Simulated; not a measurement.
# Pt2F11Ba2Pb, a composed functional: a self-consistent calculation at fixed positions

Program: an electronic-structure code (development build), plane waves with its own PAW datasets. The cell is a known structure type with other elements put in, then strained and with its atoms displaced. It was generated, and needn't be a real material.

## Input

Lengths are in Å, energies in eV and positions fractional. Keys for the starting density, mixing and convergence are left out.

```yaml
crystal:
  lattice:
    - [-0.004209, 5.846585, -0.020205]
    - [5.812137, -0.004209, 0.000617]
    - [2.903195, 2.946377, -7.287704]
  atoms:
    - { symbol: Pt, position: [0.616592, 0.634782, 0.730734] }
    - { symbol: Pt, position: [0.368435, 0.366118, 0.262511] }
    - { symbol: F, position: [0.578719, 0.60389, 0.231998] }
    - { symbol: F, position: [0.549409, 0.123086, 0.304913] }
    - { symbol: F, position: [0.147911, 0.136171, 0.253908] }
    - { symbol: F, position: [0.126226, 0.548445, 0.252781] }
    - { symbol: F, position: [0.420375, 0.863617, 0.72311] }
    - { symbol: F, position: [0.356899, 0.363328, 0.751503] }
    - { symbol: F, position: [0.825658, 0.434413, 0.717364] }
    - { symbol: F, position: [0.838152, 0.843293, 0.734506] }
    - { symbol: F, position: [0.26066, 0.200834, 0.500556] }
    - { symbol: F, position: [0.764914, 0.721144, 0.525243] }
    - { symbol: F, position: [0.527292, 0.5102, 0.985239] }
    - { symbol: Ba, position: [0.745544, 0.244332, 0.488916] }
    - { symbol: Ba, position: [0.312763, 0.781206, 0.469684] }
    - { symbol: Pb, position: [0.030283, 0.98102, 0.983142] }
kpoints:
  mp_grid: { grid: [4, 4, 3], shift: [0.5, 0.0, 0.5] }
magnetization:
  spin_polarized: false
scf:
  occupations: { method: fermi_dirac, width: 0.024 }
  lower_state_search: "off"
hamiltonian:
  pseudopotentials: { kind: paw }
  xc: { exchange: { rpw86: 0.59, pbe: 0.41 }, correlation: pbe }
basis:
  ecutwfc: 420
```

## Result

- Free energy: -57980.9759 eV per cell, -3623.8110 eV per atom (its zero depends on the PAW datasets)
- Energy extrapolated to zero smearing: -57980.9664 eV per cell
- Valence electrons: 147
- k-points at the start of the run: 24
- Spin: not polarised

Electrons near each atom are the smooth valence density's integral over a sphere (radii in Å: Pt 1.40, F 0.96, Ba 1.40, Pb 1.40). The spheres may overlap, only waves up to 11 Å⁻¹ are summed, and the values aren't ionic charges.

| Atom | Electrons |
|---|---|
| Pt 1 | 20.71 |
| Pt 2 | 19.37 |
| F 3 | 6.92 |
| F 4 | 6.99 |
| F 5 | 6.79 |
| F 6 | 6.87 |
| F 7 | 6.92 |
| F 8 | 6.69 |
| F 9 | 6.99 |
| F 10 | 6.85 |
| F 11 | 6.93 |
| F 12 | 7.39 |
| F 13 | 6.86 |
| Ba 14 | 7.42 |
| Ba 15 | 7.55 |
| Pb 16 | 11.83 |

Long-wave Fourier components of the smooth valence density, as its integral over the cell times exp(-iG·r), in electrons:

| h k l | d, Å | Re | Im |
|---|---|---|---|
| 0 0 1 | 7.278 | -18.2 | 1.16 |
| 1 0 1 | 5.438 | -19.9 | -3.23 |
| 1 0 0 | 5.412 | -26.1 | -3.28 |
| 0 1 0 | 5.398 | -17.7 | 1.06 |
| 0 1 1 | 5.397 | -26.5 | 3.13 |
| 1 -1 0 | 4.125 | 46.0 | -5.69 |
| 1 1 1 | 4.119 | 45.2 | 1.97 |
| 1 0 2 | 3.746 | 31.9 | 1.73 |
| 0 1 -1 | 3.725 | 25.5 | 1.76 |
| 0 1 2 | 3.724 | 35.4 | 7.11 |
| 1 0 -1 | 3.721 | 33.7 | -2.10 |
| 0 0 2 | 3.639 | -34.3 | -0.05 |
| 1 -1 1 | 3.596 | 14.5 | 4.39 |
| 1 1 2 | 3.592 | 9.39 | 0.57 |

This state isn't known to be the ground state.
